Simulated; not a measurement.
# Zn2Gd2, a composed functional: a self-consistent calculation at fixed positions

Program: an electronic-structure code (development build), plane waves with its own PAW datasets. The cell is a known structure type with other elements put in, then strained and with its atoms displaced. It was generated, and needn't be a real material.

## Input

Lengths are in Å, energies in eV and positions fractional. Keys for the starting density, mixing and convergence are left out.

```yaml
crystal:
  lattice:
    - [0.01752, 3.493648, 3.672948]
    - [3.615638, -0.044073, 3.734541]
    - [3.762651, 3.702254, -0.191085]
  atoms:
    - { symbol: Zn, position: [0.4891, 0.501622, 0.503215] }
    - { symbol: Zn, position: [0.758522, 0.745993, 0.746476] }
    - { symbol: Gd, position: [0.999265, 0.992368, 0.005958], spin: 7.0 }
    - { symbol: Gd, position: [0.252428, 0.234337, 0.244498], spin: 7.0 }
kpoints:
  mp_grid: { grid: [3, 3, 2], shift: [0, 0, 0] }
magnetization:
  spin_polarized: true
scf:
  occupations: { method: gaussian, width: 0.0245 }
hamiltonian:
  pseudopotentials: { kind: paw }
  xc:
    exchange: pbe
    correlation: pbe
    exx: { coeff: 0.448, omega: 0.114 }
basis:
  ecutwfc: 420
```

## Result

The hybrid ran on the mesh above. Its free energy and density were then corrected to a 4×4×4 mesh, by adding the change that a PBE run showed between the two meshes.

- Free energy: -25311.6910 eV per cell, -6327.9228 eV per atom (its zero depends on the PAW datasets)
- Valence electrons: 60
- k-points at the start of the run: 10
- Spin: collinear
- Total spin moment of the cell: about 17.0 μB

Electrons near each atom are the smooth valence density's integral over a sphere (radii in Å: Zn 1.40, Gd 1.40). The spheres may overlap, only waves up to 11 Å⁻¹ are summed, and the values aren't ionic charges. The spin moments are the program's own, from other spheres that don't overlap.

| Atom | Electrons | Spin moment, μB |
|---|---|---|
| Zn 1 | 11.00 | 0.03 |
| Zn 2 | 11.00 | 0.02 |
| Gd 3 | 15.76 | 7.62 |
| Gd 4 | 15.76 | 7.62 |

Long-wave Fourier components of the smooth valence density, as its integral over the cell times exp(-iG·r), in electrons:

| h k l | d, Å | Re | Im |
|---|---|---|---|
| 0 0 1 | 4.480 | 3.68 | -3.74 |
| 0 1 0 | 4.248 | 4.28 | -2.45 |
| 1 1 1 | 4.187 | 1.56 | 2.89 |
| 1 0 0 | 4.153 | 3.54 | -3.82 |
| 1 1 0 | 3.791 | 0.02 | 0.43 |
| 0 1 1 | 3.676 | 0.11 | -2.18 |
| 1 0 1 | 3.611 | -0.01 | 0.10 |
| 0 1 -1 | 2.707 | 34.5 | 1.50 |
| 1 0 -1 | 2.683 | 34.4 | 0.03 |
| 1 1 2 | 2.634 | 33.6 | 1.44 |
| 1 2 1 | 2.598 | 33.2 | 2.85 |
| 2 1 1 | 2.531 | 32.7 | 1.43 |
| 1 -1 0 | 2.522 | 32.8 | -1.38 |
| 1 1 -1 | 2.345 | 1.61 | -0.70 |

A later search on this cell and these settings reached a lower state, so the state above isn't the ground state.
